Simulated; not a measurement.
# CuSc, HSE06: a self-consistent calculation at fixed positions

Program: an electronic-structure code (development build), plane waves with its own PAW datasets. The cell is a known structure type with other elements put in, at an estimated volume. It was generated, and needn't be a real material.

## Input

Lengths are in Å, energies in eV and positions fractional. Keys for the starting density, mixing and convergence are left out.

```yaml
crystal:
  lattice:
    - [3.22225897, 0.0, 0.0]
    - [0.0, 3.22225897, 0.0]
    - [0.0, 0.0, 3.22225897]
  atoms:
    - { symbol: Cu, position: [0.5, 0.5, 0.5], spin: 1.0 }
    - { symbol: Sc, position: [0.0, 0.0, 0.0] }
kpoints:
  mp_grid: { grid: [6, 6, 6], shift: [0, 0, 0] }
magnetization:
  spin_polarized: true
scf:
  occupations: { method: fermi_dirac, width: 0.0297 }
hamiltonian:
  pseudopotentials: { kind: paw }
  xc: hse06
basis:
  ecutwfc: 420
```

## Result

- Free energy: -8760.5796 eV per cell, -4380.2898 eV per atom (its zero depends on the PAW datasets)
- Energy extrapolated to zero smearing: -8760.5776 eV per cell
- Valence electrons: 30
- k-points at the start of the run: 20
- Spin: collinear, with every site's spin moment under 0.01 μB

Electrons near each atom are the smooth valence density's integral over a sphere (radii in Å: Cu 1.40, Sc 1.40). The spheres may overlap, only waves up to 11 Å⁻¹ are summed, and the values aren't ionic charges.

| Atom | Electrons |
|---|---|
| Cu 1 | 18.65 |
| Sc 2 | 9.52 |

Long-wave Fourier components of the smooth valence density, as its integral over the cell times exp(-iG·r), in electrons:

| h k l | d, Å | Re | Im |
|---|---|---|---|
| 0 0 1 | 3.222 | -8.48 | 0.00 |
| 0 1 0 | 3.222 | -8.48 | 0.00 |
| 1 0 0 | 3.222 | -8.48 | 0.00 |
| 0 1 1 | 2.279 | 17.3 | 0.00 |
| 0 1 -1 | 2.279 | 17.3 | 0.00 |
| 1 0 1 | 2.279 | 17.3 | 0.00 |
| 1 0 -1 | 2.279 | 17.3 | 0.00 |
| 1 1 0 | 2.279 | 17.3 | 0.00 |
| 1 -1 0 | 2.279 | 17.3 | 0.00 |
| 1 1 1 | 1.860 | -6.97 | 0.00 |
| 1 1 -1 | 1.860 | -6.97 | 0.00 |
| 1 -1 1 | 1.860 | -6.97 | 0.00 |
| 1 -1 -1 | 1.860 | -6.97 | 0.00 |
| 0 0 2 | 1.611 | 12.1 | 0.00 |

This state isn't known to be the ground state.
